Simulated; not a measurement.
# Er2P2, HSE06: a self-consistent calculation at fixed positions

Program: an electronic-structure code (development build), plane waves with its own PAW datasets. The cell is a known structure type with other elements put in, at an estimated volume. It was generated, and needn't be a real material.

## Input

Lengths are in Å, energies in eV and positions fractional. Keys for the starting density, mixing and convergence are left out.

```yaml
crystal:
  lattice:
    - [0.0, 3.599987, 0.0]
    - [3.599987, 0.0, 0.0]
    - [1.799994, 1.799994, -6.156735]
  atoms:
    - { symbol: Er, position: [0.0, 0.0, 0.0] }
    - { symbol: Er, position: [0.75, 0.25, 0.5] }
    - { symbol: P, position: [0.5, 0.5, 0.0] }
    - { symbol: P, position: [0.25, 0.75, 0.5] }
kpoints:
  mp_grid: { grid: [3, 3, 2], shift: [0, 0, 0] }
magnetization:
  spin_polarized: false
scf:
  occupations: { method: methfessel_paxton, width: 0.2183 }
hamiltonian:
  pseudopotentials: { kind: paw }
  xc: hse06
basis:
  ecutwfc: 420
```

## Result

The hybrid ran on the mesh above. Its free energy and density were then corrected to a 5×5×3 mesh, by adding the change that a PBE run showed between the two meshes.

- Free energy: -25682.1444 eV per cell, -6420.5361 eV per atom (its zero depends on the PAW datasets)
- Valence electrons: 54
- Spin: not polarised

Electrons near each atom are the smooth valence density's integral over a sphere (radii in Å: Er 1.40, P 1.39). The spheres may overlap, only waves up to 11 Å⁻¹ are summed, and the values aren't ionic charges.

| Atom | Electrons |
|---|---|
| Er 1 | 20.35 |
| Er 2 | 20.35 |
| P 3 | 4.77 |
| P 4 | 4.77 |

Long-wave Fourier components of the smooth valence density, as its integral over the cell times exp(-iG·r), in electrons:

| h k l | d, Å | Re | Im |
|---|---|---|---|
| 0 1 1 | 3.455 | 13.4 | 13.4 |
| 1 0 1 | 3.455 | 13.4 | -13.4 |
| 0 1 0 | 3.455 | 13.4 | -13.4 |
| 1 0 0 | 3.455 | 13.4 | 13.4 |
| 0 0 2 | 3.078 | 34.1 | 0.00 |
| 0 1 2 | 2.707 | 12.2 | -12.2 |
| 1 0 2 | 2.707 | 12.2 | 12.2 |
| 0 1 -1 | 2.707 | 12.2 | 12.2 |
| 1 0 -1 | 2.707 | 12.2 | -12.2 |
| 1 1 0 | 2.352 | 25.8 | 0.00 |
| 1 1 2 | 2.352 | 25.8 | 0.00 |
| 1 -1 1 | 2.352 | 25.8 | 0.00 |
| 1 -1 -1 | 2.352 | 25.8 | 0.00 |
| 0 1 3 | 2.033 | 10.2 | 10.2 |

A later search on this cell and these settings reached a lower state, so the state above isn't the ground state.
